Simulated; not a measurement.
# Si2V2Ca2, r2SCANh: a self-consistent calculation at fixed positions

Program: an electronic-structure code (development build), plane waves with its own PAW datasets. The cell is a known structure type with other elements put in, at an estimated volume. It was generated, and needn't be a real material.

## Input

Lengths are in Å, energies in eV and positions fractional. Keys for the starting density, mixing and convergence are left out.

```yaml
crystal:
  lattice:
    - [4.233141, 0.0, 0.0]
    - [0.0, 4.233141, 0.0]
    - [0.0, 0.0, 7.231287]
  atoms:
    - { symbol: Si, position: [0.25, 0.25, 0.7118], spin: 0.0 }
    - { symbol: Si, position: [0.75, 0.75, 0.2882], spin: 0.0 }
    - { symbol: V, position: [0.75, 0.25, 0.5], spin: 2.0 }
    - { symbol: V, position: [0.25, 0.75, 0.5], spin: 2.0 }
    - { symbol: Ca, position: [0.25, 0.25, 0.1636], spin: 0.0 }
    - { symbol: Ca, position: [0.75, 0.75, 0.8364], spin: 0.0 }
kpoints:
  mp_grid: { grid: [3, 3, 2], shift: [0, 0, 0] }
magnetization:
  spin_polarized: true
scf:
  occupations: { method: fermi_dirac }
hamiltonian:
  pseudopotentials: { kind: paw }
  xc: r2scanh
basis:
  ecutwfc: 500
```

## Result

The hybrid ran on the mesh above. Its free energy and density were then corrected to a 4×4×3 mesh, by adding the change that an r2SCAN run showed between the two meshes.

- Free energy: -10756.0398 eV per cell, -1792.6733 eV per atom (its zero depends on the PAW datasets)
- Valence electrons: 54
- k-points at the start of the run: 6
- Spin: collinear
- Total spin moment of the cell: about 6.0 μB

Electrons near each atom are the smooth valence density's integral over a sphere (radii in Å: Si 1.40, V 1.40, Ca 1.40). The spheres may overlap, only waves up to 11 Å⁻¹ are summed, and the values aren't ionic charges. The spin moments are the program's own, from other spheres that don't overlap.

| Atom | Electrons | Spin moment, μB |
|---|---|---|
| Si 1 | 3.43 | -0.14 |
| Si 2 | 3.43 | -0.14 |
| V 3 | 12.07 | 2.38 |
| V 4 | 12.07 | 2.38 |
| Ca 5 | 8.43 | 0.08 |
| Ca 6 | 8.43 | 0.08 |

Long-wave Fourier components of the smooth valence density, as its integral over the cell times exp(-iG·r), in electrons:

| h k l | d, Å | Re | Im |
|---|---|---|---|
| 0 0 1 | 7.231 | -16.4 | 0.00 |
| 0 1 1 | 3.653 | -7.60 | 0.00 |
| 0 1 -1 | 3.653 | 7.60 | 0.00 |
| 1 0 1 | 3.653 | -7.60 | 0.00 |
| 1 0 -1 | 3.653 | 7.60 | 0.00 |
| 0 0 2 | 3.616 | 9.53 | 0.00 |
| 1 1 0 | 2.993 | 3.20 | 0.00 |
| 1 -1 0 | 2.993 | -3.20 | 0.00 |
| 1 1 1 | 2.766 | -20.7 | 0.00 |
| 1 1 -1 | 2.766 | -20.7 | 0.00 |
| 1 -1 1 | 2.766 | 20.7 | 0.00 |
| 1 -1 -1 | 2.766 | 20.7 | 0.00 |
| 0 1 2 | 2.749 | -9.90 | 0.00 |
| 0 1 -2 | 2.749 | 9.90 | 0.00 |

This state isn't known to be the ground state.
